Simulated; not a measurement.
# Hf2Hg4, r2SCAN: a self-consistent calculation at fixed positions

Program: an electronic-structure code (development build), plane waves with its own PAW datasets. The cell is a known structure type with other elements put in, at an estimated volume, with no exact symmetry. It was generated, and needn't be a real material.

## Input

Lengths are in Å, energies in eV and positions fractional. Keys for the starting density, mixing and convergence are left out.

```yaml
crystal:
  lattice:
    - [0.03730603, 4.09046814, 4.11631557]
    - [4.21477687, -0.03404691, 4.18766851]
    - [4.22720526, 4.17424947, -0.0464753]
  atoms:
    - { symbol: Hf, position: [0.990965, 0.004719, 0.978573] }
    - { symbol: Hf, position: [0.251429, 0.23504, 0.242742] }
    - { symbol: Hg, position: [0.63313, 0.608519, 0.657881] }
    - { symbol: Hg, position: [0.14836, 0.643509, 0.544238] }
    - { symbol: Hg, position: [0.593532, 0.660305, 0.147879] }
    - { symbol: Hg, position: [0.59499, 0.152749, 0.608866] }
kpoints:
  mp_grid: { grid: [4, 4, 4], shift: [0.5, 0.0, 0.5] }
magnetization:
  spin_polarized: false
scf:
  occupations: { method: fermi_dirac }
  lower_state_search: "off"
hamiltonian:
  pseudopotentials: { kind: paw }
  xc: r2scan
basis:
  ecutwfc: 500
```

## Result

- Free energy: -86774.7503 eV per cell, -14462.4584 eV per atom (its zero depends on the PAW datasets)
- Energy extrapolated to zero smearing: -86774.6590 eV per cell
- Valence electrons: 132
- k-points at the start of the run: 32
- Spin: not polarised

Electrons near each atom are the smooth valence density's integral over a sphere (radii in Å: Hf 1.40, Hg 1.40). The spheres may overlap, only waves up to 11 Å⁻¹ are summed, and the values aren't ionic charges.

| Atom | Electrons |
|---|---|
| Hf 1 | 23.55 |
| Hf 2 | 23.56 |
| Hg 3 | 18.63 |
| Hg 4 | 18.75 |
| Hg 5 | 18.73 |
| Hg 6 | 18.64 |

Long-wave Fourier components of the smooth valence density, as its integral over the cell times exp(-iG·r), in electrons:

| h k l | d, Å | Re | Im |
|---|---|---|---|
| 0 0 1 | 4.877 | -5.26 | -3.24 |
| 0 1 0 | 4.857 | 1.42 | 1.46 |
| 1 1 1 | 4.804 | -0.24 | -1.78 |
| 1 0 0 | 4.747 | -7.00 | -3.06 |
| 0 1 1 | 4.202 | 11.1 | -0.53 |
| 1 1 0 | 4.174 | 4.29 | -1.71 |
| 1 0 1 | 4.148 | -6.16 | 3.31 |
| 0 1 -1 | 2.985 | 31.6 | -1.04 |
| 1 2 1 | 2.970 | 32.6 | 4.30 |
| 1 1 2 | 2.970 | 30.9 | 27.4 |
| 1 0 -1 | 2.952 | 37.0 | 4.14 |
| 1 -1 0 | 2.934 | 33.3 | -1.21 |
| 2 1 1 | 2.901 | 32.8 | 11.0 |
| 0 1 2 | 2.540 | 23.2 | 29.2 |

This state isn't known to be the ground state.
